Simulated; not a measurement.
# Tm4InGe4Ni2, a composed functional: a self-consistent calculation at fixed positions

Program: an electronic-structure code (development build), plane waves with its own PAW datasets. The cell matches entry 4332550 of the Crystallography Open Database, at 0.999 times its volume per atom.

## Input

Lengths are in Å, energies in eV and positions fractional. Keys for the starting density, mixing and convergence are left out.

```yaml
crystal:
  lattice:
    - [0.0, 4.172923, 0.0]
    - [7.623254, -2.086462, 0.0]
    - [2.20708, 0.0, -6.582907]
  atoms:
    - { symbol: Tm, position: [0.4094, 0.8188, 0.38885] }
    - { symbol: Tm, position: [0.5906, 0.1812, 0.61115] }
    - { symbol: Tm, position: [0.3447, 0.6894, 0.93666] }
    - { symbol: Tm, position: [0.6553, 0.3106, 0.06334] }
    - { symbol: In, position: [0.0, 0.0, 0.0] }
    - { symbol: Ge, position: [0.20088, 0.40176, 0.7371] }
    - { symbol: Ge, position: [0.79912, 0.59824, 0.2629] }
    - { symbol: Ge, position: [0.06519, 0.13038, 0.33771] }
    - { symbol: Ge, position: [0.93481, 0.86962, 0.66229] }
    - { symbol: Ni, position: [0.21809, 0.43618, 0.3616] }
    - { symbol: Ni, position: [0.78191, 0.56382, 0.6384] }
kpoints:
  mp_grid: { grid: [5, 3, 3], shift: [0.0, 0.0, 0.0] }
magnetization:
  spin_polarized: false
scf:
  occupations: { method: fermi_dirac, width: 0.0376 }
  lower_state_search: "off"
hamiltonian:
  pseudopotentials: { kind: paw }
  xc: { exchange: pbe, correlation: vwn5 }
basis:
  ecutwfc: 420
```

## Result

- Free energy: -86694.3552 eV per cell, -7881.3050 eV per atom (its zero depends on the PAW datasets)
- Energy extrapolated to zero smearing: -86694.2080 eV per cell
- Valence electrons: 197
- k-points at the start of the run: 23
- Spin: not polarised

Electrons near each atom are the smooth valence density's integral over a sphere (radii in Å: Tm 1.40, In 1.40, Ge 1.40, Ni 1.38). The spheres may overlap, only waves up to 11 Å⁻¹ are summed, and the values aren't ionic charges.

| Atom | Electrons |
|---|---|
| Tm 1 | 20.99 |
| Tm 2 | 20.99 |
| Tm 3 | 21.00 |
| Tm 4 | 21.00 |
| In 5 | 11.57 |
| Ge 6 | 13.22 |
| Ge 7 | 13.22 |
| Ge 8 | 13.31 |
| Ge 9 | 13.31 |
| Ni 10 | 17.85 |
| Ni 11 | 17.85 |

Long-wave Fourier components of the smooth valence density, as its integral over the cell times exp(-iG·r), in electrons:

| h k l | d, Å | Re | Im |
|---|---|---|---|
| 0 1 0 | 7.228 | -21.2 | 0.00 |
| 0 0 1 | 6.583 | -19.4 | 0.00 |
| 0 1 1 | 5.887 | -5.55 | 0.00 |
| 0 1 -1 | 4.242 | -1.14 | 0.00 |
| 1 -1 0 | 4.009 | -8.23 | 0.00 |
| 1 0 0 | 4.009 | -8.23 | 0.00 |
| 0 2 1 | 3.703 | -6.16 | 0.00 |
| 0 2 0 | 3.614 | -12.8 | 0.00 |
| 1 0 1 | 3.567 | -11.3 | 0.00 |
| 1 -1 -1 | 3.567 | -11.3 | 0.00 |
| 0 1 2 | 3.436 | -13.0 | 0.00 |
| 1 0 -1 | 3.297 | 8.20 | 0.00 |
| 1 -1 1 | 3.297 | 8.20 | 0.00 |
| 0 0 2 | 3.292 | 2.83 | 0.00 |

This state isn't known to be the ground state.
